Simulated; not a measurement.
# Si4Y4, r2SCAN: a self-consistent calculation at fixed positions

Program: an electronic-structure code (development build), plane waves with its own PAW datasets. The cell is a slab in vacuum. It was generated, and needn't be a real material.

## Input

Lengths are in Å, energies in eV and positions fractional. Keys for the starting density, mixing and convergence are left out.

```yaml
crystal:
  lattice:
    - [3.901348, 0.0, 0.0]
    - [0.039295, -5.74667, 0.0]
    - [0.0, 0.0, 23.95151202]
  atoms:
    - { symbol: Si, position: [0.746002, 0.339625, 0.4528067] }
    - { symbol: Si, position: [0.722258, 0.608487, 0.62568111] }
    - { symbol: Si, position: [0.172472, 0.044409, 0.49008716] }
    - { symbol: Si, position: [0.202802, 0.303352, 0.64511635] }
    - { symbol: "Y", position: [0.716362, 0.761223, 0.40808753] }
    - { symbol: "Y", position: [0.718829, 0.100254, 0.5753342] }
    - { symbol: "Y", position: [0.25064, 0.300696, 0.35488365] }
    - { symbol: "Y", position: [0.318615, 0.557176, 0.52820935] }
kpoints:
  mp_grid: { grid: [5, 3, 1], shift: [0.0, 0.5, 0.0] }
magnetization:
  spin_polarized: false
scf:
  occupations: { method: fermi_dirac, width: 0.072 }
  lower_state_search: "off"
hamiltonian:
  pseudopotentials: { kind: paw }
  xc: r2scan
efield:
  axis: 3
  dipole_correction: true
basis:
  ecutwfc: 500
```

## Result

- Free energy: -17995.3019 eV per cell, -2249.4127 eV per atom (its zero depends on the PAW datasets)
- Energy extrapolated to zero smearing: -17995.2573 eV per cell
- Valence electrons: 60
- k-points at the start of the run: 8
- Spin: not polarised

Electrons near each atom are the smooth valence density's integral over a sphere (radii in Å: Si 1.40, Y 1.40). The spheres may overlap, only waves up to 11 Å⁻¹ are summed, and the values aren't ionic charges.

| Atom | Electrons |
|---|---|
| Si 1 | 3.38 |
| Si 2 | 3.08 |
| Si 3 | 3.30 |
| Si 4 | 3.08 |
| Y 5 | 8.81 |
| Y 6 | 8.95 |
| Y 7 | 8.73 |
| Y 8 | 8.91 |

Long-wave Fourier components of the smooth valence density, as its integral over the cell times exp(-iG·r), in electrons:

| h k l | d, Å | Re | Im |
|---|---|---|---|
| 0 0 1 | 23.951 | -48.8 | -3.09 |
| 0 0 2 | 11.976 | 23.2 | 2.77 |
| 0 0 3 | 7.984 | 0.59 | 1.41 |
| 0 0 4 | 5.988 | -11.2 | -6.78 |
| 0 1 0 | 5.747 | -5.15 | -5.53 |
| 0 1 1 | 5.588 | 4.07 | 4.25 |
| 0 1 -1 | 5.588 | 3.45 | 1.30 |
| 0 1 2 | 5.181 | -3.38 | 0.59 |
| 0 1 -2 | 5.181 | 1.39 | 5.12 |
| 0 0 5 | 4.790 | 9.03 | 9.98 |
| 0 1 3 | 4.664 | 5.55 | -4.03 |
| 0 1 -3 | 4.664 | -6.14 | -7.94 |
| 0 1 4 | 4.146 | -9.46 | 3.11 |
| 0 1 -4 | 4.146 | 6.66 | 4.36 |

This state isn't known to be the ground state.
